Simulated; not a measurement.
# MgCNi3Tm3S3, PBE: a self-consistent calculation at fixed positions

Program: an electronic-structure code (development build), plane waves with its own PAW datasets. The cell is a stack of two films. It was generated, and needn't be a real material.

## Input

Lengths are in Å, energies in eV and positions fractional. Keys for the starting density, mixing and convergence are left out.

```yaml
crystal:
  lattice:
    - [3.910418, -0.018437, 0.023057]
    - [-0.025827, 3.783942, -0.023562]
    - [0.111628, -0.113863, 18.484565]
  atoms:
    - { symbol: Mg, position: [0.261931, 0.44695, 0.143569] }
    - { symbol: C, position: [0.790171, 0.951979, 0.041009] }
    - { symbol: Ni, position: [0.801822, 0.999672, 0.156508] }
    - { symbol: Ni, position: [0.270202, 0.972406, 0.049191] }
    - { symbol: Ni, position: [0.776241, 0.407246, 0.043672] }
    - { symbol: Tm, position: [0.971038, 0.06171, 0.287389] }
    - { symbol: Tm, position: [0.489123, 0.62579, 0.451371] }
    - { symbol: Tm, position: [0.954316, 0.059632, 0.881624] }
    - { symbol: S, position: [0.451675, 0.610416, 0.294291] }
    - { symbol: S, position: [0.970149, 0.099472, 0.429054] }
    - { symbol: S, position: [0.46152, 0.553368, 0.902795] }
kpoints:
  mp_grid: { grid: [5, 5, 1], shift: [0.0, 0.5, 0.5] }
magnetization:
  spin_polarized: false
scf:
  occupations: { method: fermi_dirac }
  lower_state_search: "off"
hamiltonian:
  pseudopotentials: { kind: paw }
  xc: pbe
basis:
  ecutwfc: 420
```

## Result

- Free energy: -61142.3736 eV per cell, -5558.3976 eV per atom (its zero depends on the PAW datasets)
- Energy extrapolated to zero smearing: -61141.7695 eV per cell
- Valence electrons: 155
- k-points at the start of the run: 13
- Spin: not polarised

Electrons near each atom are the smooth valence density's integral over a sphere (radii in Å: Mg 1.40, C 1.06, Ni 1.38, Tm 1.40, S 1.32). The spheres may overlap, only waves up to 11 Å⁻¹ are summed, and the values aren't ionic charges.

| Atom | Electrons |
|---|---|
| Mg 1 | 9.15 |
| C 2 | 3.95 |
| Ni 3 | 17.63 |
| Ni 4 | 17.91 |
| Ni 5 | 18.15 |
| Tm 6 | 21.08 |
| Tm 7 | 20.93 |
| Tm 8 | 20.87 |
| S 9 | 5.46 |
| S 10 | 5.48 |
| S 11 | 5.36 |

Long-wave Fourier components of the smooth valence density, as its integral over the cell times exp(-iG·r), in electrons:

| h k l | d, Å | Re | Im |
|---|---|---|---|
| 0 0 1 | 18.483 | 41.7 | -52.3 |
| 0 0 2 | 9.241 | 24.3 | 10.3 |
| 0 0 3 | 6.161 | -11.1 | -16.2 |
| 0 0 4 | 4.621 | -8.09 | -7.70 |
| 1 0 0 | 3.910 | 19.0 | 14.9 |
| 1 0 1 | 3.834 | 28.6 | 4.41 |
| 1 0 -1 | 3.816 | 18.5 | 13.1 |
| 0 1 0 | 3.784 | 29.7 | -6.61 |
| 0 1 -1 | 3.716 | 24.5 | -8.89 |
| 0 1 1 | 3.698 | 22.5 | -29.2 |
| 0 0 5 | 3.696 | -31.1 | -47.1 |
| 1 0 2 | 3.616 | -23.5 | 4.42 |
| 1 0 -2 | 3.586 | -25.6 | -10.8 |
| 0 1 -2 | 3.517 | -16.9 | 4.80 |

This state isn't known to be the ground state.
